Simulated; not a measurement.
# Y2In2S4O2, PBE: a self-consistent calculation at fixed positions

Program: an electronic-structure code (development build), plane waves with its own PAW datasets. The cell is a known structure type with other elements put in, then strained and with its atoms displaced. It was generated, and needn't be a real material.

## Input

Lengths are in Å, energies in eV and positions fractional. Keys for the starting density, mixing and convergence are left out.

```yaml
crystal:
  lattice:
    - [3.791258, 0.033003, -0.006139]
    - [0.032955, 4.023858, -0.10315]
    - [-0.019553, -0.329023, 13.035744]
  atoms:
    - { symbol: "Y", position: [0.245019, 0.253404, 0.100456] }
    - { symbol: "Y", position: [0.737015, 0.75703, 0.89844] }
    - { symbol: In, position: [0.247472, 0.234688, 0.615413] }
    - { symbol: In, position: [0.745038, 0.731428, 0.382948] }
    - { symbol: S, position: [0.265654, 0.242592, 0.412839] }
    - { symbol: S, position: [0.786481, 0.780194, 0.588523] }
    - { symbol: S, position: [0.239329, 0.22293, 0.794981] }
    - { symbol: S, position: [0.727973, 0.740343, 0.203639] }
    - { symbol: O, position: [0.773806, 0.258446, 0.006098] }
    - { symbol: O, position: [0.236338, 0.748683, 0.003369] }
kpoints:
  mp_grid: { grid: [5, 5, 2], shift: [0.0, 0.0, 0.5] }
magnetization:
  spin_polarized: false
scf:
  occupations: { method: fermi_dirac }
  lower_state_search: "off"
hamiltonian:
  pseudopotentials: { kind: paw }
  xc: pbe
basis:
  ecutwfc: 420
```

## Result

- Free energy: -23648.3612 eV per cell, -2364.8361 eV per atom (its zero depends on the PAW datasets)
- Energy extrapolated to zero smearing: -23648.3557 eV per cell
- Valence electrons: 84
- k-points at the start of the run: 25
- Spin: not polarised

Electrons near each atom are the smooth valence density's integral over a sphere (radii in Å: Y 1.40, In 1.40, S 1.32, O 0.95). The spheres may overlap, only waves up to 11 Å⁻¹ are summed, and the values aren't ionic charges.

| Atom | Electrons |
|---|---|
| Y 1 | 8.88 |
| Y 2 | 8.76 |
| In 3 | 11.45 |
| In 4 | 11.42 |
| S 5 | 5.30 |
| S 6 | 5.32 |
| S 7 | 5.37 |
| S 8 | 5.37 |
| O 9 | 5.67 |
| O 10 | 5.66 |

Long-wave Fourier components of the smooth valence density, as its integral over the cell times exp(-iG·r), in electrons:

| h k l | d, Å | Re | Im |
|---|---|---|---|
| 0 0 1 | 13.023 | 3.57 | -0.35 |
| 0 0 2 | 6.511 | 15.4 | -0.77 |
| 0 0 3 | 4.341 | 11.6 | -0.94 |
| 0 1 0 | 4.019 | 0.98 | -0.05 |
| 0 1 -1 | 3.897 | -8.07 | -2.55 |
| 1 0 0 | 3.791 | 0.95 | -0.18 |
| 0 1 1 | 3.787 | 6.52 | 2.78 |
| 1 0 -1 | 3.642 | -6.77 | -1.05 |
| 1 0 1 | 3.637 | 7.91 | 1.17 |
| 0 1 -2 | 3.501 | 18.8 | 1.07 |
| 0 1 2 | 3.345 | -18.8 | -1.68 |
| 1 0 -2 | 3.280 | 19.6 | 1.30 |
| 1 0 2 | 3.273 | -16.8 | -1.96 |
| 0 0 4 | 3.256 | -16.3 | -1.49 |

This state isn't known to be the ground state.
